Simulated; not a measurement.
# ReNiO6Zr2, r2SCAN: a self-consistent calculation at fixed positions

Program: an electronic-structure code (development build), plane waves with its own PAW datasets. The cell is a known structure type with other elements put in, then strained and with its atoms displaced. It was generated, and needn't be a real material.

## Input

Lengths are in Å, energies in eV and positions fractional. Keys for the starting density, mixing and convergence are left out.

```yaml
crystal:
  lattice:
    - [0.085491, 5.186736, -0.06529]
    - [5.236979, 0.085491, 0.074978]
    - [2.607705, 2.682727, -3.643962]
  atoms:
    - { symbol: Re, position: [0.493891, 0.503187, 0.99913] }
    - { symbol: Ni, position: [0.990606, 0.993156, 0.002993] }
    - { symbol: O, position: [0.223785, 0.288073, 0.994771] }
    - { symbol: O, position: [0.283832, 0.763531, 0.010655] }
    - { symbol: O, position: [0.782292, 0.718264, 0.996798] }
    - { symbol: O, position: [0.706362, 0.230265, 0.004779] }
    - { symbol: O, position: [0.248466, 0.256011, 0.485427] }
    - { symbol: O, position: [0.738729, 0.740329, 0.512004] }
    - { symbol: Zr, position: [0.753573, 0.249383, 0.493354] }
    - { symbol: Zr, position: [0.251127, 0.747983, 0.50295] }
kpoints:
  mp_grid: { grid: [4, 4, 5], shift: [0.0, 0.0, 0.0] }
magnetization:
  spin_polarized: false
scf:
  occupations: { method: fermi_dirac }
  lower_state_search: "off"
hamiltonian:
  pseudopotentials: { kind: paw }
  xc: r2scan
basis:
  ecutwfc: 500
```

## Result

- Free energy: -28524.3445 eV per cell, -2852.4344 eV per atom (its zero depends on the PAW datasets)
- Energy extrapolated to zero smearing: -28524.2006 eV per cell
- Valence electrons: 93
- k-points at the start of the run: 42
- Spin: not polarised

Electrons near each atom are the smooth valence density's integral over a sphere (radii in Å: Re 1.40, Ni 1.38, O 0.95, Zr 1.40). The spheres may overlap, only waves up to 11 Å⁻¹ are summed, and the values aren't ionic charges.

| Atom | Electrons |
|---|---|
| Re 1 | 16.70 |
| Ni 2 | 19.13 |
| O 3 | 5.89 |
| O 4 | 6.00 |
| O 5 | 5.89 |
| O 6 | 5.96 |
| O 7 | 5.95 |
| O 8 | 5.95 |
| Zr 9 | 9.85 |
| Zr 10 | 9.86 |

Long-wave Fourier components of the smooth valence density, as its integral over the cell times exp(-iG·r), in electrons:

| h k l | d, Å | Re | Im |
|---|---|---|---|
| 0 1 0 | 4.313 | 2.86 | 0.93 |
| 1 0 1 | 4.278 | 3.75 | 0.20 |
| 0 1 1 | 4.194 | 3.01 | 0.45 |
| 1 0 0 | 4.174 | 3.90 | 0.37 |
| 1 1 1 | 3.746 | 19.4 | 2.14 |
| 0 0 1 | 3.647 | 20.1 | -0.69 |
| 1 -1 0 | 3.623 | 19.4 | 1.31 |
| 1 -1 1 | 2.621 | 20.9 | 0.51 |
| 0 2 1 | 2.617 | 22.3 | 1.31 |
| 1 1 0 | 2.616 | 20.9 | 1.63 |
| 1 1 2 | 2.610 | 20.8 | 0.15 |
| 2 0 1 | 2.592 | 22.6 | 2.35 |
| 1 -1 -1 | 2.522 | 20.0 | -0.38 |
| 1 2 1 | 2.262 | 10.4 | 1.42 |

This state isn't known to be the ground state.
